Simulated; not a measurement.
# Sm2Sb4Cu2, r2SCAN: a self-consistent calculation at fixed positions

Program: an electronic-structure code (development build), plane waves with its own PAW datasets. The cell is a known structure type with other elements put in, at an estimated volume. It was generated, and needn't be a real material.

## Input

Lengths are in Å, energies in eV and positions fractional. Keys for the starting density, mixing and convergence are left out.

```yaml
crystal:
  lattice:
    - [4.25227813, 0.0, 0.0]
    - [0.0, 4.25227813, 0.0]
    - [0.0, 0.0, 9.97994205]
  atoms:
    - { symbol: Sm, position: [0.25, 0.25, 0.2518] }
    - { symbol: Sm, position: [0.75, 0.75, 0.7482] }
    - { symbol: Sb, position: [0.25, 0.25, 0.6561] }
    - { symbol: Sb, position: [0.75, 0.75, 0.3439] }
    - { symbol: Sb, position: [0.75, 0.25, 0.5] }
    - { symbol: Sb, position: [0.25, 0.75, 0.5] }
    - { symbol: Cu, position: [0.75, 0.25, 0.0] }
    - { symbol: Cu, position: [0.25, 0.75, 0.0] }
kpoints:
  mp_grid: { grid: [4, 4, 2], shift: [0.0, 0.0, 0.0] }
magnetization:
  spin_polarized: false
scf:
  occupations: { method: fermi_dirac }
  lower_state_search: standard
hamiltonian:
  pseudopotentials: { kind: paw }
  xc: r2scan
basis:
  ecutwfc: 500
```

## Result

- Free energy: -55757.3268 eV per cell, -6969.6659 eV per atom (its zero depends on the PAW datasets)
- Energy extrapolated to zero smearing: -55757.1413 eV per cell
- Valence electrons: 130
- k-points at the start of the run: 20 (the crystal's symmetry wasn't imposed)
- Spin: not polarised

Electrons near each atom are the smooth valence density's integral over a sphere (radii in Å: Sm 1.40, Sb 1.40, Cu 1.40). The spheres may overlap, only waves up to 11 Å⁻¹ are summed, and the values aren't ionic charges.

| Atom | Electrons |
|---|---|
| Sm 1 | 13.82 |
| Sm 2 | 13.82 |
| Sb 3 | 13.58 |
| Sb 4 | 13.58 |
| Sb 5 | 13.69 |
| Sb 6 | 13.70 |
| Cu 7 | 18.13 |
| Cu 8 | 18.13 |

Long-wave Fourier components of the smooth valence density, as its integral over the cell times exp(-iG·r), in electrons:

| h k l | d, Å | Re | Im |
|---|---|---|---|
| 0 0 1 | 9.980 | -7.32 | 0.00 |
| 0 0 2 | 4.990 | 24.4 | 0.00 |
| 0 1 0 | 4.252 | 0.00 | 0.03 |
| 1 0 0 | 4.252 | 0.00 | -0.03 |
| 0 1 1 | 3.912 | -3.67 | 0.00 |
| 0 1 -1 | 3.912 | 3.67 | 0.00 |
| 1 0 1 | 3.912 | -3.67 | 0.00 |
| 1 0 -1 | 3.912 | 3.67 | 0.00 |
| 0 0 3 | 3.327 | 31.0 | 0.00 |
| 0 1 2 | 3.236 | -16.8 | -0.01 |
| 0 1 -2 | 3.236 | 16.8 | -0.01 |
| 1 0 2 | 3.236 | -16.8 | 0.01 |
| 1 0 -2 | 3.236 | 16.8 | 0.01 |
| 1 1 0 | 3.007 | 11.8 | 0.00 |

This state isn't known to be the ground state.
